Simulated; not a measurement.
# F6Br2, a composed functional: a self-consistent calculation at fixed positions

Program: an electronic-structure code (development build), plane waves with its own PAW datasets. The cell is strained, with displaced atoms. It was generated, and needn't be a real material.

## Input

Lengths are in Å, energies in eV and positions fractional. Keys for the starting density, mixing and convergence are left out.

```yaml
crystal:
  lattice:
    - [2.795845, 3.719021, -0.085171]
    - [2.716353, -3.661184, -0.008047]
    - [0.116176, 0.069934, -6.663411]
  atoms:
    - { symbol: F, position: [0.093454, 0.860424, 0.023774] }
    - { symbol: F, position: [0.870359, 0.112038, 0.552767] }
    - { symbol: F, position: [0.574814, 0.436023, 0.797112] }
    - { symbol: F, position: [0.414574, 0.551266, 0.279082] }
    - { symbol: F, position: [0.248049, 0.73208, 0.701592] }
    - { symbol: F, position: [0.758636, 0.240738, 0.180413] }
    - { symbol: Br, position: [0.364158, 0.636173, 0.919785] }
    - { symbol: Br, position: [0.644785, 0.323409, 0.42841] }
kpoints:
  mp_grid: { grid: [4, 4, 3], shift: [0.5, 0.0, 0.0] }
magnetization:
  spin_polarized: false
scf:
  occupations: { method: methfessel_paxton, width: 0.0199 }
  lower_state_search: "off"
hamiltonian:
  pseudopotentials: { kind: paw }
  xc:
    exchange: { pbe: { weight: 1.0, kappa: 0.486, mu: 0.1074 } }
    correlation: pbe
basis:
  ecutwfc: 420
```

## Result

- Free energy: -10206.0340 eV per cell, -1275.7542 eV per atom (its zero depends on the PAW datasets)
- Energy extrapolated to zero smearing: -10206.0340 eV per cell
- Valence electrons: 56
- k-points at the start of the run: 24
- Spin: not polarised

Electrons near each atom are the smooth valence density's integral over a sphere (radii in Å: F 0.96, Br 1.40). The spheres may overlap, only waves up to 11 Å⁻¹ are summed, and the values aren't ionic charges.

| Atom | Electrons |
|---|---|
| F 1 | 6.62 |
| F 2 | 6.63 |
| F 3 | 6.75 |
| F 4 | 6.61 |
| F 5 | 6.74 |
| F 6 | 6.61 |
| Br 7 | 7.42 |
| Br 8 | 6.55 |

Long-wave Fourier components of the smooth valence density, as its integral over the cell times exp(-iG·r), in electrons:

| h k l | d, Å | Re | Im |
|---|---|---|---|
| 0 0 1 | 6.659 | 1.81 | 1.49 |
| 1 0 0 | 4.459 | -6.30 | 0.76 |
| 0 1 0 | 4.371 | -7.72 | -0.20 |
| 1 0 1 | 3.775 | 6.49 | -6.50 |
| 1 -1 0 | 3.689 | -5.00 | 1.50 |
| 0 1 1 | 3.679 | -8.72 | 7.86 |
| 1 0 -1 | 3.639 | -5.28 | -6.63 |
| 0 1 -1 | 3.629 | 6.10 | 7.94 |
| 0 0 2 | 3.330 | -4.64 | -2.50 |
| 1 -1 1 | 3.255 | 3.94 | -7.88 |
| 1 -1 -1 | 3.199 | -2.30 | -7.65 |
| 1 1 0 | 2.754 | 34.0 | 3.81 |
| 1 0 2 | 2.720 | 15.0 | -8.13 |
| 0 1 2 | 2.668 | 12.1 | -9.19 |

This state isn't known to be the ground state.
